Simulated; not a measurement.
# Ce4Pd4Sn4, PBE: a self-consistent calculation at fixed positions

Program: an electronic-structure code (development build), plane waves with its own PAW datasets. The cell is strained, with displaced atoms. It was generated, and needn't be a real material.

## Input

Lengths are in Å, energies in eV and positions fractional. Keys for the starting density, mixing and convergence are left out.

```yaml
crystal:
  lattice:
    - [7.426264, -0.070935, -0.072243]
    - [-0.074975, 7.797323, -0.003852]
    - [-0.045101, -0.002275, 4.703972]
  atoms:
    - { symbol: Ce, position: [0.489684, 0.188378, 0.789089] }
    - { symbol: Ce, position: [0.547301, 0.811953, 0.213527] }
    - { symbol: Ce, position: [0.043666, 0.697556, 0.234556] }
    - { symbol: Ce, position: [0.994311, 0.298471, 0.73795] }
    - { symbol: Pd, position: [0.675623, 0.598779, 0.752134] }
    - { symbol: Pd, position: [0.326711, 0.418093, 0.307733] }
    - { symbol: Pd, position: [0.763748, 0.121773, 0.220878] }
    - { symbol: Pd, position: [0.197997, 0.911606, 0.753368] }
    - { symbol: Sn, position: [0.798769, 0.897313, 0.783761] }
    - { symbol: Sn, position: [0.201764, 0.089156, 0.27792] }
    - { symbol: Sn, position: [0.687026, 0.396166, 0.225869] }
    - { symbol: Sn, position: [0.31069, 0.570629, 0.753092] }
kpoints:
  mp_grid: { grid: [3, 3, 4], shift: [0.5, 0.5, 0.0] }
magnetization:
  spin_polarized: false
scf:
  occupations: { method: fermi_dirac }
  lower_state_search: "off"
hamiltonian:
  pseudopotentials: { kind: paw }
  xc: pbe
basis:
  ecutwfc: 420
```

## Result

- Free energy: -78297.5788 eV per cell, -6524.7982 eV per atom (its zero depends on the PAW datasets)
- Energy extrapolated to zero smearing: -78297.1691 eV per cell
- Valence electrons: 176
- k-points at the start of the run: 19
- Spin: not polarised

Electrons near each atom are the smooth valence density's integral over a sphere (radii in Å: Ce 1.40, Pd 1.40, Sn 1.40). The spheres may overlap, only waves up to 11 Å⁻¹ are summed, and the values aren't ionic charges.

| Atom | Electrons |
|---|---|
| Ce 1 | 9.41 |
| Ce 2 | 9.41 |
| Ce 3 | 9.33 |
| Ce 4 | 9.32 |
| Pd 5 | 17.44 |
| Pd 6 | 17.50 |
| Pd 7 | 17.65 |
| Pd 8 | 17.36 |
| Sn 9 | 12.54 |
| Sn 10 | 12.44 |
| Sn 11 | 12.73 |
| Sn 12 | 12.56 |

Long-wave Fourier components of the smooth valence density, as its integral over the cell times exp(-iG·r), in electrons:

| h k l | d, Å | Re | Im |
|---|---|---|---|
| 0 1 0 | 7.796 | -1.17 | -2.73 |
| 1 0 0 | 7.424 | -10.4 | 0.77 |
| 1 -1 0 | 5.429 | 16.9 | -0.84 |
| 1 1 0 | 5.326 | 20.6 | 3.71 |
| 0 0 1 | 4.703 | 4.09 | 1.29 |
| 0 1 -1 | 4.029 | 34.6 | 2.98 |
| 0 1 1 | 4.025 | -22.0 | 3.77 |
| 1 0 -1 | 4.008 | -3.89 | 8.79 |
| 1 0 1 | 3.939 | 1.81 | 15.0 |
| 0 2 0 | 3.898 | 14.2 | -0.42 |
| 2 0 0 | 3.712 | -46.4 | -11.4 |
| 1 -1 -1 | 3.578 | -13.0 | -9.72 |
| 1 1 -1 | 3.551 | -13.6 | 3.81 |
| 1 -1 1 | 3.532 | 0.74 | 7.78 |

This state isn't known to be the ground state.
